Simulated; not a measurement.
# Ba2Cd2Sb2F2, HSE06: a self-consistent calculation at fixed positions

Program: an electronic-structure code (development build), plane waves with its own PAW datasets. The cell is strained, with displaced atoms. It was generated, and needn't be a real material.

## Input

Lengths are in Å, energies in eV and positions fractional. Keys for the starting density, mixing and convergence are left out.

```yaml
crystal:
  lattice:
    - [4.595321, -0.003758, 0.005433]
    - [-0.003758, 4.58682, 0.001178]
    - [0.011556, 0.002506, 9.734863]
  atoms:
    - { symbol: Ba, position: [0.248962, 0.305811, 0.372648] }
    - { symbol: Ba, position: [0.710988, 0.744405, 0.644227] }
    - { symbol: Cd, position: [0.300014, 0.749826, 0.982247] }
    - { symbol: Cd, position: [0.778126, 0.280546, 0.979832] }
    - { symbol: Sb, position: [0.242435, 0.250456, 0.822876] }
    - { symbol: Sb, position: [0.728632, 0.750342, 0.204676] }
    - { symbol: F, position: [0.257045, 0.764126, 0.502233] }
    - { symbol: F, position: [0.797494, 0.189887, 0.517715] }
kpoints:
  mp_grid: { grid: [3, 3, 1], shift: [0, 0, 0] }
magnetization:
  spin_polarized: false
scf:
  occupations: { method: fermi_dirac }
hamiltonian:
  pseudopotentials: { kind: paw }
  xc: hse06
basis:
  ecutwfc: 420
```

## Result

The hybrid ran on the mesh above. Its free energy and density were then corrected to a 4×4×2 mesh, by adding the change that a PBE run showed between the two meshes.

- Free energy: -43027.2256 eV per cell, -5378.4032 eV per atom (its zero depends on the PAW datasets)
- Valence electrons: 104
- k-points at the start of the run: 5
- Spin: not polarised

Electrons near each atom are the smooth valence density's integral over a sphere (radii in Å: Ba 1.40, Cd 1.40, Sb 1.40, F 0.96). The spheres may overlap, only waves up to 11 Å⁻¹ are summed, and the values aren't ionic charges.

| Atom | Electrons |
|---|---|
| Ba 1 | 7.36 |
| Ba 2 | 7.37 |
| Cd 3 | 18.73 |
| Cd 4 | 18.74 |
| Sb 5 | 13.32 |
| Sb 6 | 13.14 |
| F 7 | 6.75 |
| F 8 | 6.75 |

Long-wave Fourier components of the smooth valence density, as its integral over the cell times exp(-iG·r), in electrons:

| h k l | d, Å | Re | Im |
|---|---|---|---|
| 0 0 1 | 9.735 | 23.0 | 5.03 |
| 0 0 2 | 4.867 | 26.3 | 9.50 |
| 1 0 0 | 4.595 | -3.03 | 0.00 |
| 0 1 0 | 4.587 | -2.49 | 1.08 |
| 1 0 1 | 4.159 | 8.74 | 0.41 |
| 1 0 -1 | 4.152 | -14.9 | -1.31 |
| 0 1 1 | 4.150 | 9.16 | -0.68 |
| 0 1 -1 | 4.149 | -18.2 | -2.70 |
| 1 0 2 | 3.345 | 22.0 | -1.72 |
| 0 1 2 | 3.339 | 20.2 | -4.72 |
| 1 0 -2 | 3.337 | -20.8 | -4.34 |
| 0 1 -2 | 3.337 | -20.0 | 0.27 |
| 1 -1 0 | 3.249 | -11.5 | 11.5 |
| 0 0 3 | 3.245 | 5.25 | 15.4 |

This state isn't known to be the ground state.
